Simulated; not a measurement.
# Si2HoCr2, PBE: a self-consistent calculation at fixed positions

Program: an electronic-structure code (development build), plane waves with its own PAW datasets. The cell is strained, with displaced atoms. It was generated, and needn't be a real material.

## Input

Lengths are in Å, energies in eV and positions fractional. Keys for the starting density, mixing and convergence are left out.

```yaml
crystal:
  lattice:
    - [0.013657, 3.891778, -0.006361]
    - [3.899616, 0.013657, -0.007351]
    - [1.966649, 1.961382, -5.361836]
  atoms:
    - { symbol: Si, position: [0.429727, 0.367124, 0.186454] }
    - { symbol: Si, position: [0.559871, 0.674593, 0.735375] }
    - { symbol: Ho, position: [0.992616, 0.016624, 0.035994] }
    - { symbol: Cr, position: [0.775039, 0.19384, 0.498236] }
    - { symbol: Cr, position: [0.217925, 0.768468, 0.492268] }
kpoints:
  mp_grid: { grid: [5, 5, 4], shift: [0.0, 0.0, 0.5] }
magnetization:
  spin_polarized: false
scf:
  occupations: { method: fermi_dirac }
  lower_state_search: "off"
hamiltonian:
  pseudopotentials: { kind: paw }
  xc: pbe
basis:
  ecutwfc: 420
```

## Result

- Free energy: -19344.3033 eV per cell, -3868.8607 eV per atom (its zero depends on the PAW datasets)
- Energy extrapolated to zero smearing: -19343.9291 eV per cell
- Valence electrons: 57
- k-points at the start of the run: 50
- Spin: not polarised

Electrons near each atom are the smooth valence density's integral over a sphere (radii in Å: Si 1.40, Ho 1.40, Cr 1.40). The spheres may overlap, only waves up to 11 Å⁻¹ are summed, and the values aren't ionic charges.

| Atom | Electrons |
|---|---|
| Si 1 | 3.70 |
| Si 2 | 4.06 |
| Ho 3 | 19.08 |
| Cr 4 | 13.77 |
| Cr 5 | 13.69 |

Long-wave Fourier components of the smooth valence density, as its integral over the cell times exp(-iG·r), in electrons:

| h k l | d, Å | Re | Im |
|---|---|---|---|
| 0 0 1 | 5.355 | -6.16 | -4.54 |
| 0 1 1 | 3.669 | 6.81 | -6.06 |
| 1 0 1 | 3.662 | 9.15 | -3.50 |
| 0 1 0 | 3.660 | 18.3 | -0.78 |
| 1 0 0 | 3.654 | 15.9 | 0.69 |
| 1 1 1 | 2.764 | -3.50 | -6.37 |
| 1 -1 0 | 2.745 | -2.12 | 3.75 |
| 0 0 2 | 2.678 | 27.1 | -5.22 |
| 0 1 2 | 2.638 | 14.2 | -5.77 |
| 1 0 2 | 2.635 | 15.9 | -3.95 |
| 0 1 -1 | 2.628 | 8.84 | 0.65 |
| 1 0 -1 | 2.627 | 9.43 | 3.26 |
| 1 1 2 | 2.461 | 26.0 | -2.39 |
| 1 1 0 | 2.451 | 27.5 | 1.56 |

This state isn't known to be the ground state.
